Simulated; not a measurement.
# I2, PBE: a self-consistent calculation at fixed positions

Program: an electronic-structure code (development build), plane waves with its own PAW datasets. The cell is a known structure type with other elements put in, then strained and with its atoms displaced. It was generated, and needn't be a real material.

## Input

Lengths are in Å, energies in eV and positions fractional. Keys for the starting density, mixing and convergence are left out.

```yaml
crystal:
  lattice:
    - [3.666115, -0.045899, -0.001073]
    - [-1.872807, 3.174008, -0.01813]
    - [-0.001716, -0.034479, 5.971458]
  atoms:
    - { symbol: I, position: [0.353933, 0.654778, 0.239255] }
    - { symbol: I, position: [0.646821, 0.301493, 0.741225] }
kpoints:
  mp_grid: { grid: [6, 6, 3], shift: [0.0, 0.5, 0.0] }
magnetization:
  spin_polarized: false
scf:
  occupations: { method: fermi_dirac }
  lower_state_search: "off"
hamiltonian:
  pseudopotentials: { kind: paw }
  xc: pbe
basis:
  ecutwfc: 420
```

## Result

- Free energy: -15024.8559 eV per cell, -7512.4280 eV per atom (its zero depends on the PAW datasets)
- Energy extrapolated to zero smearing: -15024.7958 eV per cell
- Valence electrons: 34
- k-points at the start of the run: 54
- Spin: not polarised

Electrons near each atom are the smooth valence density's integral over a sphere (radii in Å: I 1.40). The spheres may overlap, only waves up to 11 Å⁻¹ are summed, and the values aren't ionic charges.

| Atom | Electrons |
|---|---|
| I 1 | 14.90 |
| I 2 | 14.90 |

Long-wave Fourier components of the smooth valence density, as its integral over the cell times exp(-iG·r), in electrons:

| h k l | d, Å | Re | Im |
|---|---|---|---|
| 0 0 1 | 5.971 | 0.18 | 0.01 |
| 1 -1 0 | 3.203 | -9.31 | 1.31 |
| 0 1 0 | 3.150 | -9.22 | -1.28 |
| 1 0 0 | 3.134 | -12.6 | 0.03 |
| 0 0 2 | 2.986 | -19.8 | -2.44 |
| 1 -1 1 | 2.829 | 17.0 | -1.33 |
| 1 -1 -1 | 2.817 | -16.7 | 3.41 |
| 0 1 -1 | 2.800 | -16.9 | -1.29 |
| 1 0 -1 | 2.783 | 14.8 | -0.95 |
| 0 1 1 | 2.773 | 16.4 | 3.30 |
| 1 0 1 | 2.768 | -14.9 | -0.88 |
| 1 -1 2 | 2.190 | 6.58 | -0.11 |
| 0 1 -2 | 2.180 | 6.26 | 0.09 |
| 1 -1 -2 | 2.178 | 6.02 | -1.62 |

This state isn't known to be the ground state.
